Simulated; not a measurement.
# Cs2Br2F2, a composed functional: a self-consistent calculation at fixed positions

Program: an electronic-structure code (development build), plane waves with its own PAW datasets. The cell is a known structure type with other elements put in, then strained and with its atoms displaced. It was generated, and needn't be a real material.

## Input

Lengths are in Å, energies in eV and positions fractional. Keys for the starting density, mixing and convergence are left out.

```yaml
crystal:
  lattice:
    - [4.302856, -0.000177, 0.012874]
    - [-0.000177, 4.256556, -0.040556]
    - [0.026735, -0.084225, 8.903581]
  atoms:
    - { symbol: Cs, position: [0.258421, 0.289645, 0.164558] }
    - { symbol: Cs, position: [0.776781, 0.755869, 0.844475] }
    - { symbol: Br, position: [0.228456, 0.244892, 0.664619] }
    - { symbol: Br, position: [0.736686, 0.76756, 0.351505] }
    - { symbol: F, position: [0.731023, 0.229954, 0.013713] }
    - { symbol: F, position: [0.239129, 0.789136, 0.00038] }
kpoints:
  mp_grid: { grid: [4, 4, 2], shift: [0.0, 0.0, 0.0] }
magnetization:
  spin_polarized: false
scf:
  occupations: { method: fermi_dirac, width: 0.0366 }
  lower_state_search: "off"
hamiltonian:
  pseudopotentials: { kind: paw }
  xc: { exchange: r2scan, correlation: pbe }
basis:
  ecutwfc: 500
```

## Result

- Free energy: -18576.7947 eV per cell, -3096.1325 eV per atom (its zero depends on the PAW datasets)
- Energy extrapolated to zero smearing: -18576.7555 eV per cell
- Valence electrons: 46
- k-points at the start of the run: 20
- Spin: not polarised

Electrons near each atom are the smooth valence density's integral over a sphere (radii in Å: Cs 1.40, Br 1.40, F 0.96). The spheres may overlap, only waves up to 11 Å⁻¹ are summed, and the values aren't ionic charges.

| Atom | Electrons |
|---|---|
| Cs 1 | 6.75 |
| Cs 2 | 6.75 |
| Br 3 | 5.90 |
| Br 4 | 5.89 |
| F 5 | 6.71 |
| F 6 | 6.71 |

Long-wave Fourier components of the smooth valence density, as its integral over the cell times exp(-iG·r), in electrons:

| h k l | d, Å | Re | Im |
|---|---|---|---|
| 0 0 1 | 8.902 | 15.1 | -0.49 |
| 0 0 2 | 4.451 | 4.58 | -0.51 |
| 1 0 0 | 4.303 | 0.49 | -0.08 |
| 0 1 0 | 4.256 | 1.90 | -0.01 |
| 1 0 1 | 3.883 | -0.43 | 1.40 |
| 0 1 -1 | 3.868 | 2.75 | -0.92 |
| 1 0 -1 | 3.865 | 0.23 | -1.84 |
| 0 1 1 | 3.812 | 0.25 | 0.60 |
| 0 1 -2 | 3.106 | 14.3 | -0.08 |
| 1 0 2 | 3.103 | -10.7 | 0.90 |
| 1 0 -2 | 3.084 | 9.59 | 0.65 |
| 0 1 2 | 3.047 | -9.48 | 1.64 |
| 1 1 0 | 3.026 | -0.69 | 1.45 |
| 1 -1 0 | 3.026 | 0.79 | -0.62 |

This state isn't known to be the ground state.
